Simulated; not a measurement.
# SnS4Cu2Hg, r2SCAN: a self-consistent calculation at fixed positions

Program: an electronic-structure code (development build), plane waves with its own PAW datasets. The cell is a known structure type with other elements put in, then strained and with its atoms displaced. It was generated, and needn't be a real material.

## Input

Lengths are in Å, energies in eV and positions fractional. Keys for the starting density, mixing and convergence are left out.

```yaml
crystal:
  lattice:
    - [-0.01252, 5.626614, -0.013287]
    - [5.653322, -0.01252, -0.030135]
    - [2.849916, 2.820061, -5.579168]
  atoms:
    - { symbol: Sn, position: [0.51301, 0.504129, 0.986267] }
    - { symbol: S, position: [0.392371, 0.377609, 0.737183] }
    - { symbol: S, position: [0.616594, 0.14095, 0.254879] }
    - { symbol: S, position: [0.877015, 0.884603, 0.727679] }
    - { symbol: S, position: [0.12726, 0.607439, 0.26341] }
    - { symbol: Cu, position: [0.766931, 0.246964, 0.503611] }
    - { symbol: Cu, position: [0.237005, 0.760484, 0.506714] }
    - { symbol: Hg, position: [0.992751, 0.986972, 0.022326] }
kpoints:
  mp_grid: { grid: [4, 4, 3], shift: [0.0, 0.0, 0.5] }
magnetization:
  spin_polarized: false
scf:
  occupations: { method: methfessel_paxton, width: 0.0276 }
  lower_state_search: "off"
hamiltonian:
  pseudopotentials: { kind: paw }
  xc: r2scan
basis:
  ecutwfc: 500
```

## Result

- Free energy: -36754.9717 eV per cell, -4594.3715 eV per atom (its zero depends on the PAW datasets)
- Energy extrapolated to zero smearing: -36754.9717 eV per cell
- Valence electrons: 96
- k-points at the start of the run: 26
- Spin: not polarised

Electrons near each atom are the smooth valence density's integral over a sphere (radii in Å: Sn 1.40, S 1.32, Cu 1.40, Hg 1.40). The spheres may overlap, only waves up to 11 Å⁻¹ are summed, and the values aren't ionic charges.

| Atom | Electrons |
|---|---|
| Sn 1 | 12.32 |
| S 2 | 5.38 |
| S 3 | 5.43 |
| S 4 | 5.46 |
| S 5 | 5.42 |
| Cu 6 | 18.58 |
| Cu 7 | 18.44 |
| Hg 8 | 18.62 |

Long-wave Fourier components of the smooth valence density, as its integral over the cell times exp(-iG·r), in electrons:

| h k l | d, Å | Re | Im |
|---|---|---|---|
| 0 0 1 | 5.557 | -7.98 | -0.32 |
| 0 1 1 | 5.061 | 3.27 | -1.08 |
| 1 0 1 | 5.029 | 1.78 | -1.62 |
| 0 1 0 | 5.017 | 6.44 | 0.79 |
| 1 0 0 | 5.010 | 8.30 | 1.72 |
| 1 -1 0 | 3.997 | -7.20 | -1.73 |
| 1 1 1 | 3.979 | -7.49 | 1.47 |
| 1 1 2 | 3.252 | 51.9 | -16.4 |
| 1 -1 -1 | 3.251 | 51.2 | -10.4 |
| 1 -1 1 | 3.238 | 51.2 | 9.01 |
| 1 1 0 | 3.219 | 52.0 | 11.4 |
| 0 1 2 | 3.114 | 6.67 | -3.85 |
| 1 0 2 | 3.101 | 7.35 | -3.97 |
| 1 0 -1 | 3.087 | 1.50 | 3.72 |

This state isn't known to be the ground state.
